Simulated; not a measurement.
# Y4Mn4O12, r2SCAN: a self-consistent calculation at fixed positions

Program: an electronic-structure code (development build), plane waves with its own PAW datasets. The cell is strained, with displaced atoms. It was generated, and needn't be a real material.

## Input

Lengths are in Å, energies in eV and positions fractional. Keys for the starting density, mixing and convergence are left out.

```yaml
crystal:
  lattice:
    - [-0.049558, 6.142787, 0.174689]
    - [-3.677168, 0.028607, -0.011511]
    - [0.036003, 0.315438, 11.458994]
  atoms:
    - { symbol: "Y", position: [0.991193, 0.963118, 0.009771] }
    - { symbol: "Y", position: [0.506944, 0.468385, 0.990765] }
    - { symbol: "Y", position: [0.980621, 0.999796, 0.497061] }
    - { symbol: "Y", position: [0.483172, 0.505567, 0.501514] }
    - { symbol: Mn, position: [0.328664, 0.99807, 0.256274] }
    - { symbol: Mn, position: [0.855274, 0.512624, 0.249381] }
    - { symbol: Mn, position: [0.158193, 0.50483, 0.752035] }
    - { symbol: Mn, position: [0.702977, 0.013603, 0.750732] }
    - { symbol: O, position: [0.004804, 0.92833, 0.263466] }
    - { symbol: O, position: [0.508091, 0.492072, 0.243829] }
    - { symbol: O, position: [0.026591, 0.014678, 0.761814] }
    - { symbol: O, position: [0.552756, 0.469345, 0.737554] }
    - { symbol: O, position: [0.332221, 0.975233, 0.089057] }
    - { symbol: O, position: [0.823019, 0.484835, 0.095795] }
    - { symbol: O, position: [0.160562, 0.492456, 0.599675] }
    - { symbol: O, position: [0.674086, 0.999259, 0.58597] }
    - { symbol: O, position: [0.321398, 0.022067, 0.407009] }
    - { symbol: O, position: [0.838281, 0.522616, 0.410068] }
    - { symbol: O, position: [0.171079, 0.548142, 0.916379] }
    - { symbol: O, position: [0.65424, 0.992634, 0.903063] }
kpoints:
  mp_grid: { grid: [3, 5, 2], shift: [0.5, 0.0, 0.5] }
magnetization:
  spin_polarized: false
scf:
  occupations: { method: gaussian, width: 0.1004 }
  lower_state_search: "off"
hamiltonian:
  pseudopotentials: { kind: paw }
  xc: r2scan
basis:
  ecutwfc: 500
```

## Result

- Free energy: -37891.6226 eV per cell, -1894.5811 eV per atom (its zero depends on the PAW datasets)
- Energy extrapolated to zero smearing: -37891.5532 eV per cell
- Valence electrons: 176
- k-points at the start of the run: 15
- Spin: not polarised

Electrons near each atom are the smooth valence density's integral over a sphere (radii in Å: Y 1.40, Mn 1.40, O 0.95). The spheres may overlap, only waves up to 11 Å⁻¹ are summed, and the values aren't ionic charges.

| Atom | Electrons |
|---|---|
| Y 1 | 8.94 |
| Y 2 | 8.92 |
| Y 3 | 9.03 |
| Y 4 | 8.83 |
| Mn 5 | 15.23 |
| Mn 6 | 15.52 |
| Mn 7 | 15.24 |
| Mn 8 | 15.39 |
| O 9 | 5.68 |
| O 10 | 5.57 |
| O 11 | 5.65 |
| O 12 | 5.59 |
| O 13 | 5.75 |
| O 14 | 5.82 |
| O 15 | 5.81 |
| O 16 | 5.80 |
| O 17 | 5.84 |
| O 18 | 5.81 |
| O 19 | 5.79 |
| O 20 | 5.84 |

Long-wave Fourier components of the smooth valence density, as its integral over the cell times exp(-iG·r), in electrons:

| h k l | d, Å | Re | Im |
|---|---|---|---|
| 0 0 1 | 11.445 | -0.50 | -0.18 |
| 1 0 0 | 6.135 | 5.59 | 2.17 |
| 0 0 2 | 5.723 | -22.8 | 1.72 |
| 1 0 1 | 5.538 | -4.26 | 0.36 |
| 1 0 -1 | 5.285 | 2.56 | -0.31 |
| 1 0 2 | 4.307 | -3.05 | -0.11 |
| 1 0 -2 | 4.072 | -6.78 | -1.42 |
| 0 0 3 | 3.815 | 1.46 | -0.40 |
| 0 1 0 | 3.677 | -0.36 | 3.25 |
| 0 1 -1 | 3.508 | -5.13 | 1.89 |
| 0 1 1 | 3.494 | 3.91 | 1.54 |
| 1 0 3 | 3.324 | 2.55 | -7.32 |
| 1 1 0 | 3.176 | 2.58 | 5.82 |
| 1 0 -3 | 3.161 | -2.89 | 1.43 |

This state isn't known to be the ground state.
